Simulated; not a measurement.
# O2ErRb, a composed functional: a self-consistent calculation at fixed positions

Program: an electronic-structure code (development build), plane waves with its own PAW datasets. The cell matches entry 1528050 of the Crystallography Open Database, at 1.049 times its volume per atom.

## Input

Lengths are in Å, energies in eV and positions fractional. Keys for the starting density, mixing and convergence are left out.

```yaml
crystal:
  lattice:
    - [1.75280219, 1.01198161, 6.57089468]
    - [-1.75280219, 1.01198161, 6.57089468]
    - [0.0, -2.02396323, 6.57089468]
  atoms:
    - { symbol: O, position: [0.223, 0.223, 0.223] }
    - { symbol: O, position: [0.777, 0.777, 0.777] }
    - { symbol: Er, position: [0.5, 0.5, 0.5], spin: 3.0 }
    - { symbol: Rb, position: [0.0, 0.0, 0.0] }
kpoints:
  mp_grid: { grid: [4, 4, 4], shift: [0, 0, 0] }
magnetization:
  spin_polarized: true
scf:
  occupations: { method: fermi_dirac }
hamiltonian:
  pseudopotentials: { kind: paw }
  xc: { preset: r2scan0, exx: 0.358 }
basis:
  ecutwfc: 500
```

## Result

The hybrid ran on the mesh above. Its free energy and density were then corrected to a 6×6×6 mesh, by adding the change that an r2SCAN run showed between the two meshes.

- Free energy: -16514.0712 eV per cell, -4128.5178 eV per atom (its zero depends on the PAW datasets)
- Valence electrons: 43
- Spin: collinear
- Total spin moment of the cell: about 3.0 μB

Electrons near each atom are the smooth valence density's integral over a sphere (radii in Å: O 0.95, Er 1.40, Rb 1.40). The spheres may overlap, only waves up to 11 Å⁻¹ are summed, and the values aren't ionic charges. The spin moments are the program's own, from other spheres that don't overlap.

| Atom | Electrons | Spin moment, μB |
|---|---|---|
| O 1 | 5.73 | -0.01 |
| O 2 | 5.73 | -0.01 |
| Er 3 | 19.87 | 2.99 |
| Rb 4 | 7.50 | 0.00 |

Long-wave Fourier components of the smooth valence density, as its integral over the cell times exp(-iG·r), in electrons:

| h k l | d, Å | Re | Im |
|---|---|---|---|
| 1 1 1 | 6.571 | -18.0 | 0.00 |
| 2 2 2 | 3.285 | 14.6 | 0.00 |
| 0 0 1 | 3.001 | -8.58 | 0.00 |
| 1 0 0 | 3.001 | -8.59 | 0.00 |
| 0 1 0 | 3.001 | -8.58 | 0.00 |
| 1 0 1 | 2.901 | 9.47 | 0.00 |
| 1 1 0 | 2.901 | 9.47 | 0.00 |
| 0 1 1 | 2.901 | 9.47 | 0.00 |
| 1 1 2 | 2.585 | 22.8 | 0.00 |
| 2 1 1 | 2.585 | 22.8 | 0.00 |
| 1 2 1 | 2.585 | 22.8 | 0.00 |
| 2 1 2 | 2.405 | -3.59 | 0.00 |
| 2 2 1 | 2.405 | -3.59 | 0.00 |
| 1 2 2 | 2.405 | -3.59 | 0.00 |

This state isn't known to be the ground state. A hybrid can settle in a wrong state on a partly filled d or f shell, so these values are doubtful.
